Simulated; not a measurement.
# Cd2P2S6, r2SCAN: a self-consistent calculation at fixed positions

Program: an electronic-structure code (development build), plane waves with its own PAW datasets. The cell is strained, with displaced atoms. It was generated, and needn't be a real material.

## Input

Lengths are in Å, energies in eV and positions fractional. Keys for the starting density, mixing and convergence are left out.

```yaml
crystal:
  lattice:
    - [3.183299, 5.308785, 0.044047]
    - [-3.075506, 5.24655, 0.054445]
    - [-3.122291, 1.787458, 6.457674]
  atoms:
    - { symbol: Cd, position: [0.337392, 0.343372, 0.986845] }
    - { symbol: Cd, position: [0.676164, 0.651748, 0.013064] }
    - { symbol: P, position: [0.054516, 0.882345, 0.168849] }
    - { symbol: P, position: [0.933311, 0.120946, 0.825308] }
    - { symbol: S, position: [0.777564, 0.128726, 0.259174] }
    - { symbol: S, position: [0.100501, 0.509783, 0.257735] }
    - { symbol: S, position: [0.397868, 0.829536, 0.260448] }
    - { symbol: S, position: [0.23665, 0.855698, 0.743836] }
    - { symbol: S, position: [0.908727, 0.489883, 0.736179] }
    - { symbol: S, position: [0.614794, 0.153503, 0.752331] }
kpoints:
  mp_grid: { grid: [4, 4, 3], shift: [0.0, 0.5, 0.5] }
magnetization:
  spin_polarized: false
scf:
  occupations: { method: gaussian, width: 0.0375 }
  lower_state_search: "off"
hamiltonian:
  pseudopotentials: { kind: paw }
  xc: r2scan
basis:
  ecutwfc: 500
```

## Result

- Free energy: -23494.6040 eV per cell, -2349.4604 eV per atom (its zero depends on the PAW datasets)
- Energy extrapolated to zero smearing: -23494.6040 eV per cell
- Valence electrons: 86
- k-points at the start of the run: 24
- Spin: not polarised

Electrons near each atom are the smooth valence density's integral over a sphere (radii in Å: Cd 1.40, P 1.39, S 1.32). The spheres may overlap, only waves up to 11 Å⁻¹ are summed, and the values aren't ionic charges.

| Atom | Electrons |
|---|---|
| Cd 1 | 18.67 |
| Cd 2 | 18.66 |
| P 3 | 5.70 |
| P 4 | 5.69 |
| S 5 | 5.50 |
| S 6 | 5.58 |
| S 7 | 5.43 |
| S 8 | 5.41 |
| S 9 | 5.52 |
| S 10 | 5.60 |

Long-wave Fourier components of the smooth valence density, as the integral over the cell of the density times exp(-iG·r), in electrons:

| h k l | d, Å | Re | Im |
|---|---|---|---|
| 0 0 1 | 6.435 | 38.1 | 0.05 |
| 1 0 0 | 5.237 | -8.68 | 0.93 |
| 0 1 1 | 5.159 | -8.93 | -0.38 |
| 1 1 0 | 5.066 | -7.36 | 0.81 |
| 1 0 -1 | 4.720 | -12.2 | 0.98 |
| 1 1 1 | 4.666 | -10.8 | 0.84 |
| 0 1 0 | 4.645 | -12.7 | 0.20 |
| 1 0 1 | 3.619 | -13.4 | 0.58 |
| 0 1 2 | 3.602 | -12.9 | 0.06 |
| 1 1 -1 | 3.529 | -11.4 | 0.78 |
| 0 0 2 | 3.218 | 8.44 | 0.29 |
| 1 1 2 | 3.144 | -18.4 | 0.53 |
| 1 0 -2 | 3.137 | -18.9 | 1.21 |
| 1 -1 -1 | 3.129 | 22.9 | -0.92 |

This state isn't known to be the ground state.
